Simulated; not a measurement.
# Li2W2Cs2, a composed functional: a self-consistent calculation at fixed positions

Program: an electronic-structure code (development build), plane waves with its own PAW datasets. The cell is a known structure type with other elements put in, at an estimated volume. It was generated, and needn't be a real material.

## Input

Lengths are in Å, energies in eV and positions fractional. Keys for the starting density, mixing and convergence are left out.

```yaml
crystal:
  lattice:
    - [4.376943, 0.0, 0.0]
    - [0.0, 4.376943, 0.0]
    - [0.0, 0.0, 7.177831]
  atoms:
    - { symbol: Li, position: [0.0, 0.0, 0.0] }
    - { symbol: Li, position: [0.5, 0.5, 0.0] }
    - { symbol: W, position: [0.0, 0.5, 0.1798] }
    - { symbol: W, position: [0.5, 0.0, 0.8202] }
    - { symbol: Cs, position: [0.0, 0.5, 0.6576] }
    - { symbol: Cs, position: [0.5, 0.0, 0.3424] }
kpoints:
  mp_grid: { grid: [4, 4, 3], shift: [0.5, 0.5, 0.0] }
magnetization:
  spin_polarized: false
scf:
  occupations: { method: fermi_dirac }
  lower_state_search: "off"
hamiltonian:
  pseudopotentials: { kind: paw }
  xc: { exchange: b88, correlation: pbe }
basis:
  ecutwfc: 420
```

## Result

- Free energy: -32628.0044 eV per cell, -5438.0007 eV per atom (its zero depends on the PAW datasets)
- Energy extrapolated to zero smearing: -32627.8261 eV per cell
- Valence electrons: 52
- k-points at the start of the run: 6
- Spin: not polarised

Electrons near each atom are the smooth valence density's integral over a sphere (radii in Å: Li 1.40, W 1.40, Cs 1.40). The spheres may overlap, only waves up to 11 Å⁻¹ are summed, and the values aren't ionic charges.

| Atom | Electrons |
|---|---|
| Li 1 | 3.33 |
| Li 2 | 3.33 |
| W 3 | 12.19 |
| W 4 | 12.19 |
| Cs 5 | 6.76 |
| Cs 6 | 6.76 |

Long-wave Fourier components of the smooth valence density, as its integral over the cell times exp(-iG·r), in electrons:

| h k l | d, Å | Re | Im |
|---|---|---|---|
| 0 0 1 | 7.178 | 8.15 | 0.00 |
| 0 1 1 | 3.737 | 0.00 | 9.20 |
| 0 1 -1 | 3.737 | 0.00 | -9.20 |
| 1 0 1 | 3.737 | 0.00 | -9.20 |
| 1 0 -1 | 3.737 | 0.00 | 9.20 |
| 0 0 2 | 3.589 | -10.0 | 0.00 |
| 1 1 0 | 3.095 | -17.5 | 0.00 |
| 1 -1 0 | 3.095 | -17.5 | 0.00 |
| 1 1 1 | 2.842 | 0.70 | 0.00 |
| 1 1 -1 | 2.842 | 0.70 | 0.00 |
| 1 -1 1 | 2.842 | 0.70 | 0.00 |
| 1 -1 -1 | 2.842 | 0.70 | 0.00 |
| 0 1 2 | 2.775 | 0.00 | 14.8 |
| 0 1 -2 | 2.775 | 0.00 | -14.8 |

This state isn't known to be the ground state.
